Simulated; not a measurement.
# Cu2N2, PBE +U: a self-consistent calculation at fixed positions

Program: an electronic-structure code (development build), plane waves with its own PAW datasets. The cell is a known structure type with other elements put in, at an estimated volume. It was generated, and needn't be a real material.

## Input

Lengths are in Å, energies in eV and positions fractional. Keys for the starting density, mixing and convergence are left out.

```yaml
crystal:
  lattice:
    - [4.12229904, 2.06114952, 2.06114952]
    - [2.06114952, 4.12229904, 2.06114952]
    - [2.06114952, 2.06114952, 4.12229904]
  atoms:
    - { symbol: Cu, position: [0.0, 0.0, 0.0], spin: 2.0 }
    - { symbol: Cu, position: [0.5, 0.5, 0.5], spin: 2.0 }
    - { symbol: "N", position: [0.25, 0.25, 0.25] }
    - { symbol: "N", position: [0.75, 0.75, 0.75] }
kpoints:
  mp_grid: { grid: [7, 7, 7], shift: [0.5, 0.5, 0.5] }
magnetization:
  spin_polarized: true
scf:
  occupations: { method: fermi_dirac }
hamiltonian:
  pseudopotentials: { kind: paw }
  xc: pbe
  hubbard:
    projectors: all-electron-ortho-atomic
    sites: [{ species: Cu, l: d, u_eff: 2.53 }]
basis:
  ecutwfc: 420
```

## Result

- Free energy: -14012.7879 eV per cell, -3503.1970 eV per atom (its zero depends on the PAW datasets)
- Energy extrapolated to zero smearing: -14012.7535 eV per cell
- Valence electrons: 48
- k-points at the start of the run: 44
- Spin: collinear, with every site's spin moment under 0.01 μB

Electrons near each atom are the smooth valence density's integral over a sphere (radii in Å: Cu 1.40, N 1.02). The spheres may overlap, only waves up to 11 Å⁻¹ are summed, and the values aren't ionic charges.

| Atom | Electrons |
|---|---|
| Cu 1 | 19.29 |
| Cu 2 | 19.29 |
| N 3 | 4.78 |
| N 4 | 4.78 |

Long-wave Fourier components of the smooth valence density, as its integral over the cell times exp(-iG·r), in electrons:

| h k l | d, Å | Re | Im |
|---|---|---|---|
| 2 2 2 | 2.380 | 20.4 | 0.00 |
| 0 1 1 | 2.380 | 20.4 | 0.00 |
| 1 0 1 | 2.380 | 20.4 | 0.00 |
| 1 1 0 | 2.380 | 20.4 | 0.00 |
| 1 1 2 | 2.061 | 27.5 | 0.00 |
| 1 2 1 | 2.061 | 27.5 | 0.00 |
| 2 1 1 | 2.061 | 27.5 | 0.00 |
| 2 3 3 | 1.458 | 18.4 | 0.00 |
| 3 3 2 | 1.458 | 18.4 | 0.00 |
| 3 2 3 | 1.458 | 18.4 | 0.00 |
| 0 1 -1 | 1.458 | 18.4 | 0.00 |
| 1 0 -1 | 1.458 | 18.4 | 0.00 |
| 1 -1 0 | 1.458 | 18.4 | 0.00 |
| 3 3 4 | 1.243 | 12.2 | 0.00 |

This state isn't known to be the ground state.
